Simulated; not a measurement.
# YbTe, PBE with spin-orbit coupling: a self-consistent calculation at fixed positions

Program: an electronic-structure code (development build), plane waves with its own PAW datasets. The cell is a known structure type with other elements put in, then strained and with its atoms displaced. It was generated, and needn't be a real material.

## Input

Lengths are in Å, energies in eV and positions fractional. Keys for the starting density, mixing and convergence are left out.

```yaml
crystal:
  lattice:
    - [-0.002866, 3.207921, 3.262957]
    - [3.065451, 0.041392, 3.2187]
    - [3.073509, 3.171722, 0.033334]
  atoms:
    - { symbol: Yb, position: [0.509254, 0.577937, 0.518052], spin: 1, spin_axis: [0.69588, 0.71812, 0.00755] }
    - { symbol: Te, position: [0.004428, 0.926587, 0.011592] }
kpoints:
  mp_grid: { grid: [5, 5, 5], shift: [0.0, 0.0, 0.5] }
magnetization:
  noncollinear: true
  spin_orbit: true
scf:
  occupations: { method: fermi_dirac }
hamiltonian:
  pseudopotentials: { kind: paw_fr }
  xc: pbe
basis:
  ecutwfc: 420
```

## Result

- Free energy: -20795.6647 eV per cell, -10397.8323 eV per atom (its zero depends on the PAW datasets)
- Energy extrapolated to zero smearing: -20795.6366 eV per cell
- Valence electrons: 40
- k-points at the start of the run: 125
- Spin: spinor wavefunctions, with every site's spin moment under 0.01 μB

Electrons near each atom are the smooth valence density's integral over a sphere (radii in Å: Yb 1.40, Te 1.40). The spheres may overlap, only waves up to 11 Å⁻¹ are summed, and the values aren't ionic charges.

| Atom | Electrons |
|---|---|
| Yb 1 | 22.16 |
| Te 2 | 14.36 |

Long-wave Fourier components of the smooth valence density, as the integral over the cell of the density times exp(-iG·r), in electrons:

| h k l | d, Å | Re | Im |
|---|---|---|---|
| 1 0 0 | 3.671 | -7.15 | 0.75 |
| 1 1 1 | 3.667 | -4.05 | 15.2 |
| 0 0 1 | 3.618 | -7.08 | 1.26 |
| 0 1 0 | 3.605 | -6.20 | 13.4 |
| 1 1 0 | 3.223 | 23.7 | -4.73 |
| 1 0 1 | 3.168 | 26.6 | -3.90 |
| 0 1 1 | 3.071 | 22.6 | -5.81 |
| 2 1 1 | 2.288 | 16.9 | -6.67 |
| 0 1 -1 | 2.233 | 18.3 | -1.41 |
| 1 0 -1 | 2.227 | 20.0 | 1.02 |
| 1 2 1 | 2.220 | 10.0 | -7.14 |
| 1 1 2 | 2.207 | 15.9 | -7.30 |
| 1 -1 0 | 2.203 | 17.9 | 2.33 |
| 2 1 0 | 1.946 | -4.35 | 8.81 |

This state isn't known to be the ground state.
